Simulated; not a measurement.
# SnLiPd2, PBE: a self-consistent calculation at fixed positions

Program: an electronic-structure code (development build), plane waves with its own PAW datasets. The cell matches entry 1538716 of the Crystallography Open Database, at 1.009 times its volume per atom.

## Input

Lengths are in Å, energies in eV and positions fractional. Keys for the starting density, mixing and convergence are left out.

```yaml
crystal:
  lattice:
    - [0.0, 3.141703, 3.141703]
    - [3.141703, 0.0, 3.141703]
    - [3.141703, 3.141703, 0.0]
  atoms:
    - { symbol: Sn, position: [0.0, 0.0, 0.0] }
    - { symbol: Li, position: [0.5, 0.5, 0.5] }
    - { symbol: Pd, position: [0.25, 0.25, 0.25] }
    - { symbol: Pd, position: [0.75, 0.75, 0.75] }
kpoints:
  mp_grid: { grid: [5, 5, 5], shift: [0.0, 0.0, 0.0] }
magnetization:
  spin_polarized: false
scf:
  occupations: { method: fermi_dirac }
  lower_state_search: "off"
hamiltonian:
  pseudopotentials: { kind: paw }
  xc: pbe
basis:
  ecutwfc: 420
```

## Result

- Free energy: -20177.1885 eV per cell, -5044.2971 eV per atom (its zero depends on the PAW datasets)
- Energy extrapolated to zero smearing: -20177.1605 eV per cell
- Valence electrons: 53
- k-points at the start of the run: 10
- Spin: not polarised

Electrons near each atom are the smooth valence density's integral over a sphere (radii in Å: Sn 1.40, Li 1.40, Pd 1.40). The spheres may overlap, only waves up to 11 Å⁻¹ are summed, and the values aren't ionic charges.

| Atom | Electrons |
|---|---|
| Sn 1 | 12.45 |
| Li 2 | 3.00 |
| Pd 3 | 17.34 |
| Pd 4 | 17.34 |

Long-wave Fourier components of the smooth valence density, as its integral over the cell times exp(-iG·r), in electrons:

| h k l | d, Å | Re | Im |
|---|---|---|---|
| 0 0 1 | 3.628 | 7.31 | 0.00 |
| 0 1 0 | 3.628 | 7.31 | 0.00 |
| 1 0 0 | 3.628 | 7.31 | 0.00 |
| 1 1 1 | 3.628 | 7.31 | 0.00 |
| 0 1 1 | 3.142 | -13.8 | 0.00 |
| 1 0 1 | 3.142 | -13.8 | 0.00 |
| 1 1 0 | 3.142 | -13.8 | 0.00 |
| 0 1 -1 | 2.221 | 24.6 | 0.00 |
| 1 0 -1 | 2.221 | 24.6 | 0.00 |
| 1 1 2 | 2.221 | 24.6 | 0.00 |
| 1 2 1 | 2.221 | 24.6 | 0.00 |
| 1 -1 0 | 2.221 | 24.6 | 0.00 |
| 2 1 1 | 2.221 | 24.6 | 0.00 |
| 0 1 2 | 1.895 | 3.38 | 0.00 |

This state isn't known to be the ground state.
